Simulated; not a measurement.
# Cd2FP2, PBEsol: a self-consistent calculation at fixed positions

Program: an electronic-structure code (development build), plane waves with its own PAW datasets. The cell is a known structure type with other elements put in, at an estimated volume, with no exact symmetry. It was generated, and needn't be a real material.

## Input

Lengths are in Å, energies in eV and positions fractional. Keys for the starting density, mixing and convergence are left out.

```yaml
crystal:
  lattice:
    - [2.16529592, 3.58883591, -0.01921418]
    - [-2.08854056, 3.54452146, 0.08179406]
    - [-0.16604818, 0.05939509, 6.54651806]
  atoms:
    - { symbol: Cd, position: [0.332183, 0.317303, 0.63742] }
    - { symbol: Cd, position: [0.667613, 0.611941, 0.353606] }
    - { symbol: F, position: [0.9999, 0.984135, 0.998597] }
    - { symbol: P, position: [0.323519, 0.347613, 0.252933] }
    - { symbol: P, position: [0.687486, 0.658815, 0.772583] }
kpoints:
  mp_grid: { grid: [5, 5, 3], shift: [0.0, 0.0, 0.0] }
magnetization:
  spin_polarized: false
scf:
  occupations: { method: tetrahedron }
  lower_state_search: "off"
hamiltonian:
  pseudopotentials: { kind: paw }
  xc: pbesol
basis:
  ecutwfc: 420
```

## Result

- Free energy: -18644.8694 eV per cell, -3728.9739 eV per atom (its zero depends on the PAW datasets)
- Valence electrons: 57
- k-points at the start of the run: 38
- Spin: not polarised

Electrons near each atom are the smooth valence density's integral over a sphere (radii in Å: Cd 1.40, F 0.96, P 1.39). The spheres may overlap, only waves up to 11 Å⁻¹ are summed, and the values aren't ionic charges.

| Atom | Electrons |
|---|---|
| Cd 1 | 18.92 |
| Cd 2 | 18.96 |
| F 3 | 6.53 |
| P 4 | 4.40 |
| P 5 | 4.13 |

Long-wave Fourier components of the smooth valence density, as its integral over the cell times exp(-iG·r), in electrons:

| h k l | d, Å | Re | Im |
|---|---|---|---|
| 0 0 1 | 6.540 | -15.5 | -0.64 |
| 1 0 0 | 3.686 | -10.9 | 0.01 |
| 0 1 0 | 3.616 | -14.2 | -3.37 |
| 1 1 0 | 3.566 | -8.00 | -1.85 |
| 0 0 2 | 3.270 | -4.21 | 0.41 |
| 1 0 -1 | 3.258 | -1.03 | 0.38 |
| 0 1 1 | 3.236 | 29.6 | 7.95 |
| 1 0 1 | 3.166 | 29.6 | 1.26 |
| 1 1 1 | 3.155 | -3.73 | -3.02 |
| 1 1 -1 | 3.106 | 28.3 | 5.54 |
| 0 1 -1 | 3.098 | 2.02 | -0.64 |
| 0 1 2 | 2.490 | -8.82 | -3.81 |
| 1 0 -2 | 2.487 | 27.8 | -1.17 |
| 1 1 2 | 2.433 | 27.2 | 6.53 |

This state isn't known to be the ground state.
